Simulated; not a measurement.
# PtK2Cl12Cs2V2, r2SCAN: a self-consistent calculation at fixed positions

Program: an electronic-structure code (development build), plane waves with its own PAW datasets. The cell is a stack of two films. It was generated, and needn't be a real material.

## Input

Lengths are in Å, energies in eV and positions fractional. Keys for the starting density, mixing and convergence are left out.

```yaml
crystal:
  lattice:
    - [6.85766, 0.06156, 0.14156]
    - [3.375516, -5.979627, -0.032485]
    - [0.2402, 0.202327, 11.494597]
  atoms:
    - { symbol: Pt, position: [0.446396, 0.639989, 0.234109] }
    - { symbol: K, position: [0.747313, 0.969468, 0.346687] }
    - { symbol: K, position: [0.126223, 0.288133, 0.109851] }
    - { symbol: Cl, position: [0.611554, 0.78652, 0.112822] }
    - { symbol: Cl, position: [0.755605, 0.48747, 0.342131] }
    - { symbol: Cl, position: [0.2821, 0.499028, 0.324858] }
    - { symbol: Cl, position: [0.102261, 0.805292, 0.126127] }
    - { symbol: Cl, position: [0.303659, 0.944972, 0.337135] }
    - { symbol: Cl, position: [0.600147, 0.332964, 0.123703] }
    - { symbol: Cl, position: [0.861206, 0.57999, 0.642671] }
    - { symbol: Cl, position: [0.013589, 0.255895, 0.909103] }
    - { symbol: Cl, position: [0.849622, 0.098968, 0.648034] }
    - { symbol: Cl, position: [0.544504, 0.266852, 0.913716] }
    - { symbol: Cl, position: [0.361058, 0.585815, 0.6594] }
    - { symbol: Cl, position: [0.541677, 0.745954, 0.905563] }
    - { symbol: Cs, position: [0.054573, 0.747272, 0.907146] }
    - { symbol: Cs, position: [0.338802, 0.111805, 0.661239] }
    - { symbol: V, position: [0.695151, 0.411201, 0.521436] }
    - { symbol: V, position: [0.704717, 0.42598, 0.78891] }
kpoints:
  mp_grid: { grid: [3, 3, 2], shift: [0.0, 0.0, 0.5] }
magnetization:
  spin_polarized: false
scf:
  occupations: { method: fermi_dirac }
  lower_state_search: "off"
hamiltonian:
  pseudopotentials: { kind: paw }
  xc: r2scan
basis:
  ecutwfc: 500
```

## Result

- Free energy: -45852.0593 eV per cell, -2413.2663 eV per atom (its zero depends on the PAW datasets)
- Energy extrapolated to zero smearing: -45851.8369 eV per cell
- Valence electrons: 164
- k-points at the start of the run: 9
- Spin: not polarised

Electrons near each atom are the smooth valence density's integral over a sphere (radii in Å: Pt 1.40, K 1.40, Cl 1.28, Cs 1.40, V 1.40). The spheres may overlap, only waves up to 11 Å⁻¹ are summed, and the values aren't ionic charges.

| Atom | Electrons |
|---|---|
| Pt 1 | 17.80 |
| K 2 | 7.81 |
| K 3 | 7.89 |
| Cl 4 | 6.36 |
| Cl 5 | 6.43 |
| Cl 6 | 6.54 |
| Cl 7 | 6.35 |
| Cl 8 | 6.45 |
| Cl 9 | 6.41 |
| Cl 10 | 6.27 |
| Cl 11 | 6.33 |
| Cl 12 | 6.28 |
| Cl 13 | 6.28 |
| Cl 14 | 6.26 |
| Cl 15 | 6.29 |
| Cs 16 | 6.78 |
| Cs 17 | 6.70 |
| V 18 | 12.06 |
| V 19 | 12.08 |

Long-wave Fourier components of the smooth valence density, as its integral over the cell times exp(-iG·r), in electrons:

| h k l | d, Å | Re | Im |
|---|---|---|---|
| 0 0 1 | 11.482 | 6.30 | -8.36 |
| 0 1 0 | 6.007 | -31.4 | 1.83 |
| 1 0 0 | 5.996 | -23.4 | 16.2 |
| 1 1 0 | 5.910 | 30.6 | -23.9 |
| 0 0 2 | 5.741 | -21.3 | -3.86 |
| 1 0 1 | 5.434 | -12.5 | 1.82 |
| 0 1 -1 | 5.399 | -16.4 | 6.07 |
| 1 1 1 | 5.295 | -2.51 | -1.52 |
| 0 1 1 | 5.249 | 23.0 | 2.18 |
| 1 1 -1 | 5.215 | -6.16 | 5.88 |
| 1 0 -1 | 5.203 | 18.7 | -23.6 |
| 1 0 2 | 4.261 | 7.60 | 6.08 |
| 0 1 -2 | 4.223 | 9.64 | -15.4 |
| 1 1 2 | 4.157 | -12.2 | 5.92 |

This state isn't known to be the ground state.
